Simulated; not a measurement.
# Si4V4, PBE: a self-consistent calculation at fixed positions

Program: an electronic-structure code (development build), plane waves with its own PAW datasets. The cell is a known structure type with other elements put in, then strained and with its atoms displaced. It was generated, and needn't be a real material.

## Input

Lengths are in Å, energies in eV and positions fractional. Keys for the starting density, mixing and convergence are left out.

```yaml
crystal:
  lattice:
    - [4.674837, 0.004127, 0.035063]
    - [0.004127, 4.752199, 0.038334]
    - [0.035063, 0.038334, 4.585423]
  atoms:
    - { symbol: Si, position: [0.803598, 0.874983, 0.83771] }
    - { symbol: Si, position: [0.656546, 0.145048, 0.34134] }
    - { symbol: Si, position: [0.347466, 0.692998, 0.176609] }
    - { symbol: Si, position: [0.153171, 0.367174, 0.677104] }
    - { symbol: V, position: [0.181321, 0.140676, 0.131953] }
    - { symbol: V, position: [0.343775, 0.814531, 0.629739] }
    - { symbol: V, position: [0.608559, 0.370191, 0.856117] }
    - { symbol: V, position: [0.85994, 0.673733, 0.347754] }
kpoints:
  mp_grid: { grid: [4, 4, 4], shift: [0.0, 0.0, 0.5] }
magnetization:
  spin_polarized: false
scf:
  occupations: { method: fermi_dirac, width: 0.06 }
  lower_state_search: "off"
hamiltonian:
  pseudopotentials: { kind: paw }
  xc: pbe
basis:
  ecutwfc: 420
```

## Result

- Free energy: -14194.4610 eV per cell, -1774.3076 eV per atom (its zero depends on the PAW datasets)
- Energy extrapolated to zero smearing: -14194.4292 eV per cell
- Valence electrons: 68
- k-points at the start of the run: 32
- Spin: not polarised

Electrons near each atom are the smooth valence density's integral over a sphere (radii in Å: Si 1.40, V 1.40). The spheres may overlap, only waves up to 11 Å⁻¹ are summed, and the values aren't ionic charges.

| Atom | Electrons |
|---|---|
| Si 1 | 3.80 |
| Si 2 | 3.82 |
| Si 3 | 4.15 |
| Si 4 | 3.89 |
| V 5 | 12.71 |
| V 6 | 12.91 |
| V 7 | 12.74 |
| V 8 | 12.67 |

Long-wave Fourier components of the smooth valence density, as its integral over the cell times exp(-iG·r), in electrons:

| h k l | d, Å | Re | Im |
|---|---|---|---|
| 0 1 0 | 4.752 | -0.56 | 3.57 |
| 1 0 0 | 4.674 | -3.55 | -3.31 |
| 0 0 1 | 4.585 | 0.29 | -0.40 |
| 1 1 0 | 3.335 | 0.95 | -10.1 |
| 1 -1 0 | 3.330 | 3.43 | -14.6 |
| 0 1 1 | 3.327 | 1.17 | -20.4 |
| 1 0 1 | 3.298 | -1.22 | -14.9 |
| 0 1 -1 | 3.273 | -0.64 | -13.4 |
| 1 0 -1 | 3.249 | -2.19 | 13.1 |
| 1 1 1 | 2.726 | 4.09 | 15.1 |
| 1 -1 -1 | 2.695 | 12.0 | 8.25 |
| 1 -1 1 | 2.693 | 6.73 | -14.0 |
| 1 1 -1 | 2.669 | 4.30 | -16.4 |
| 0 2 0 | 2.376 | -10.9 | -0.34 |

This state isn't known to be the ground state.
